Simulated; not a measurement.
# Se8Al4Li4, LDA: a self-consistent calculation at fixed positions

Program: an electronic-structure code (development build), plane waves with its own PAW datasets. The cell is a known structure type with other elements put in, at an estimated volume, with no exact symmetry. It was generated, and needn't be a real material.

## Input

Lengths are in Å, energies in eV and positions fractional. Keys for the starting density, mixing and convergence are left out.

```yaml
crystal:
  lattice:
    - [6.66049249, -0.07561378, -0.22522407]
    - [-0.0916056, 8.42172263, -0.25439673]
    - [-0.21534668, -0.20077733, 6.53333708]
  atoms:
    - { symbol: Se, position: [0.040834, 0.095074, 0.639507] }
    - { symbol: Se, position: [0.930547, 0.883487, 0.115394] }
    - { symbol: Se, position: [0.368046, 0.635933, 0.139293] }
    - { symbol: Se, position: [0.538429, 0.380091, 0.670934] }
    - { symbol: Se, position: [0.436784, 0.154468, 0.126774] }
    - { symbol: Se, position: [0.597861, 0.876632, 0.589481] }
    - { symbol: Se, position: [0.087823, 0.652943, 0.622602] }
    - { symbol: Se, position: [0.91294, 0.366977, 0.094408] }
    - { symbol: Al, position: [0.063594, 0.170033, 0.012537] }
    - { symbol: Al, position: [0.916623, 0.899621, 0.531197] }
    - { symbol: Al, position: [0.444292, 0.6091, 0.514429] }
    - { symbol: Al, position: [0.559521, 0.373544, 0.977741] }
    - { symbol: Li, position: [0.057725, 0.62505, 0.052972] }
    - { symbol: Li, position: [0.923211, 0.383473, 0.485223] }
    - { symbol: Li, position: [0.412197, 0.116487, 0.52167] }
    - { symbol: Li, position: [0.586756, 0.872894, 0.024807] }
kpoints:
  mp_grid: { grid: [3, 2, 3], shift: [0.5, 0.5, 0.5] }
magnetization:
  spin_polarized: false
scf:
  occupations: { method: cold, width: 0.2753 }
hamiltonian:
  pseudopotentials: { kind: paw }
  xc: lda
basis:
  ecutwfc: 420
```

## Result

- Free energy: -45935.2441 eV per cell, -2870.9528 eV per atom (its zero depends on the PAW datasets)
- Energy extrapolated to zero smearing: -45935.2441 eV per cell
- Valence electrons: 152
- k-points at the start of the run: 9
- Spin: not polarised

Electrons near each atom are the smooth valence density's integral over a sphere (radii in Å: Se 1.40, Al 1.40, Li 1.40). The spheres may overlap, only waves up to 11 Å⁻¹ are summed, and the values aren't ionic charges.

| Atom | Electrons |
|---|---|
| Se 1 | 15.43 |
| Se 2 | 15.04 |
| Se 3 | 15.08 |
| Se 4 | 15.41 |
| Se 5 | 15.12 |
| Se 6 | 15.24 |
| Se 7 | 15.08 |
| Se 8 | 15.39 |
| Al 9 | 2.47 |
| Al 10 | 3.09 |
| Al 11 | 2.12 |
| Al 12 | 2.68 |
| Li 13 | 3.27 |
| Li 14 | 2.58 |
| Li 15 | 2.78 |
| Li 16 | 2.76 |

Long-wave Fourier components of the smooth valence density, as the integral over the cell of the density times exp(-iG·r), in electrons:

| h k l | d, Å | Re | Im |
|---|---|---|---|
| 0 1 0 | 8.408 | 2.98 | 1.52 |
| 1 0 0 | 6.648 | 3.10 | -1.63 |
| 0 0 1 | 6.513 | 3.46 | 2.05 |
| 0 1 -1 | 5.311 | -8.16 | -8.05 |
| 1 -1 0 | 5.280 | -0.25 | 1.72 |
| 1 1 0 | 5.152 | 9.19 | 14.4 |
| 0 1 1 | 5.001 | -3.72 | -7.65 |
| 1 0 -1 | 4.818 | 6.40 | -1.53 |
| 1 0 1 | 4.502 | 0.04 | 0.54 |
| 1 1 -1 | 4.231 | 2.99 | -5.31 |
| 0 2 0 | 4.204 | -4.65 | 2.76 |
| 1 -1 -1 | 4.132 | -8.43 | -12.3 |
| 1 -1 1 | 4.072 | -0.43 | 5.31 |
| 1 1 1 | 3.874 | 2.29 | 6.02 |

This state isn't known to be the ground state.
